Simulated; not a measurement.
# UCs2Br6, PBE: a self-consistent calculation at fixed positions

Program: an electronic-structure code (development build), plane waves with its own PAW datasets. The cell is a known structure type with other elements put in, at an estimated volume. It was generated, and needn't be a real material.

## Input

Lengths are in Å, energies in eV and positions fractional. Keys for the starting density, mixing and convergence are left out.

```yaml
crystal:
  lattice:
    - [0.0, 5.77975704, 5.77975704]
    - [5.77975704, 0.0, 5.77975704]
    - [5.77975704, 5.77975704, 0.0]
  atoms:
    - { symbol: U, position: [0.0, 0.0, 0.0], spin: 2.0 }
    - { symbol: Cs, position: [0.25, 0.25, 0.25] }
    - { symbol: Cs, position: [0.75, 0.75, 0.75] }
    - { symbol: Br, position: [0.757817321, 0.242182679, 0.242182679] }
    - { symbol: Br, position: [0.242182679, 0.757817321, 0.757817321] }
    - { symbol: Br, position: [0.242182679, 0.757817321, 0.242182679] }
    - { symbol: Br, position: [0.757817321, 0.242182679, 0.757817321] }
    - { symbol: Br, position: [0.242182679, 0.242182679, 0.757817321] }
    - { symbol: Br, position: [0.757817321, 0.757817321, 0.242182679] }
kpoints:
  mp_grid: { grid: [3, 3, 3], shift: [0.0, 0.0, 0.0] }
magnetization:
  spin_polarized: true
scf:
  occupations: { method: gaussian, width: 0.0371 }
hamiltonian:
  pseudopotentials: { kind: paw }
  xc: pbe
basis:
  ecutwfc: 420
```

## Result

- Free energy: -42145.9156 eV per cell, -4682.8795 eV per atom (its zero depends on the PAW datasets)
- Energy extrapolated to zero smearing: -42145.9156 eV per cell
- Valence electrons: 74
- k-points at the start of the run: 14 (the crystal's symmetry wasn't imposed)
- Spin: collinear
- Total spin moment of the cell: about 2.0 μB

Electrons near each atom are the smooth valence density's integral over a sphere (radii in Å: U 1.40, Cs 1.40, Br 1.40). The spheres may overlap, only waves up to 11 Å⁻¹ are summed, and the values aren't ionic charges. The spin moments are the program's own, from other spheres that don't overlap.

| Atom | Electrons | Spin moment, μB |
|---|---|---|
| U 1 | 10.83 | 1.94 |
| Cs 2 | 6.67 | 0.00 |
| Cs 3 | 6.67 | 0.00 |
| Br 4 | 6.09 | -0.02 |
| Br 5 | 6.09 | -0.02 |
| Br 6 | 6.09 | -0.02 |
| Br 7 | 6.09 | -0.02 |
| Br 8 | 6.09 | -0.02 |
| Br 9 | 6.09 | -0.02 |

Long-wave Fourier components of the smooth valence density, as the integral over the cell of the density times exp(-iG·r), in electrons:

| h k l | d, Å | Re | Im |
|---|---|---|---|
| 0 0 1 | 6.674 | 12.9 | 0.00 |
| 0 1 0 | 6.674 | 12.9 | 0.00 |
| 1 0 0 | 6.674 | 12.9 | 0.00 |
| 1 1 1 | 6.674 | 12.9 | 0.00 |
| 0 1 1 | 5.780 | 8.98 | 0.00 |
| 1 0 1 | 5.780 | 8.98 | 0.00 |
| 1 1 0 | 5.780 | 8.98 | 0.00 |
| 0 1 -1 | 4.087 | 8.84 | 0.00 |
| 1 0 -1 | 4.087 | 8.82 | 0.00 |
| 1 1 2 | 4.087 | 8.82 | 0.00 |
| 1 2 1 | 4.087 | 8.84 | 0.00 |
| 1 -1 0 | 4.087 | 8.84 | 0.00 |
| 2 1 1 | 4.087 | 8.82 | 0.00 |
| 0 1 2 | 3.485 | 6.36 | 0.00 |

This state isn't known to be the ground state. An open f shell has many self-consistent states, and a run often ends in a higher one.
